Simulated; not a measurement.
# SnHg2I6, LDA with spin-orbit coupling: a self-consistent calculation at fixed positions

Program: an electronic-structure code (development build), plane waves with its own PAW datasets. The cell is a known structure type with other elements put in, at an estimated volume. It was generated, and needn't be a real material.

## Input

Lengths are in Å, energies in eV and positions fractional. Keys for the starting density, mixing and convergence are left out.

```yaml
crystal:
  lattice:
    - [0.0, 5.602775, 5.602775]
    - [5.602775, 0.0, 5.602775]
    - [5.602775, 5.602775, 0.0]
  atoms:
    - { symbol: Sn, position: [0.0, 0.0, 0.0] }
    - { symbol: Hg, position: [0.25, 0.25, 0.25] }
    - { symbol: Hg, position: [0.75, 0.75, 0.75] }
    - { symbol: I, position: [0.755, 0.245, 0.245] }
    - { symbol: I, position: [0.245, 0.755, 0.245] }
    - { symbol: I, position: [0.245, 0.755, 0.755] }
    - { symbol: I, position: [0.755, 0.245, 0.755] }
    - { symbol: I, position: [0.245, 0.245, 0.755] }
    - { symbol: I, position: [0.755, 0.755, 0.245] }
kpoints:
  mp_grid: { grid: [3, 3, 3], shift: [0.0, 0.0, 0.0] }
magnetization:
  noncollinear: true
  spin_orbit: true
scf:
  occupations: { method: fermi_dirac }
hamiltonian:
  pseudopotentials: { kind: paw_fr }
  xc: lda
basis:
  ecutwfc: 420
```

## Result

- Free energy: -77156.5960 eV per cell, -8572.9551 eV per atom (its zero depends on the PAW datasets)
- Energy extrapolated to zero smearing: -77156.4383 eV per cell
- Valence electrons: 156
- k-points at the start of the run: 4
- Spin: spinor wavefunctions, with every site's spin moment under 0.01 μB

Electrons near each atom are the smooth valence density's integral over a sphere (radii in Å: Sn 1.40, Hg 1.40, I 1.40). The spheres may overlap, only waves up to 11 Å⁻¹ are summed, and the values aren't ionic charges.

| Atom | Electrons |
|---|---|
| Sn 1 | 12.37 |
| Hg 2 | 18.41 |
| Hg 3 | 18.41 |
| I 4 | 15.04 |
| I 5 | 15.04 |
| I 6 | 15.04 |
| I 7 | 15.04 |
| I 8 | 15.04 |
| I 9 | 15.04 |

Long-wave Fourier components of the smooth valence density, as its integral over the cell times exp(-iG·r), in electrons:

| h k l | d, Å | Re | Im |
|---|---|---|---|
| 0 0 1 | 6.470 | 14.9 | 0.00 |
| 0 1 0 | 6.470 | 14.9 | 0.00 |
| 1 0 0 | 6.470 | 14.9 | 0.00 |
| 1 1 1 | 6.470 | 14.9 | 0.00 |
| 0 1 1 | 5.603 | 5.60 | 0.00 |
| 1 0 1 | 5.603 | 5.60 | 0.00 |
| 1 1 0 | 5.603 | 5.60 | 0.00 |
| 1 -1 0 | 3.962 | 15.3 | 0.00 |
| 0 1 -1 | 3.962 | 15.3 | 0.00 |
| 1 0 -1 | 3.962 | 15.3 | 0.00 |
| 1 1 2 | 3.962 | 15.3 | 0.00 |
| 1 2 1 | 3.962 | 15.3 | 0.00 |
| 2 1 1 | 3.962 | 15.3 | 0.00 |
| 1 -1 1 | 3.379 | 8.19 | 0.00 |

This state isn't known to be the ground state.
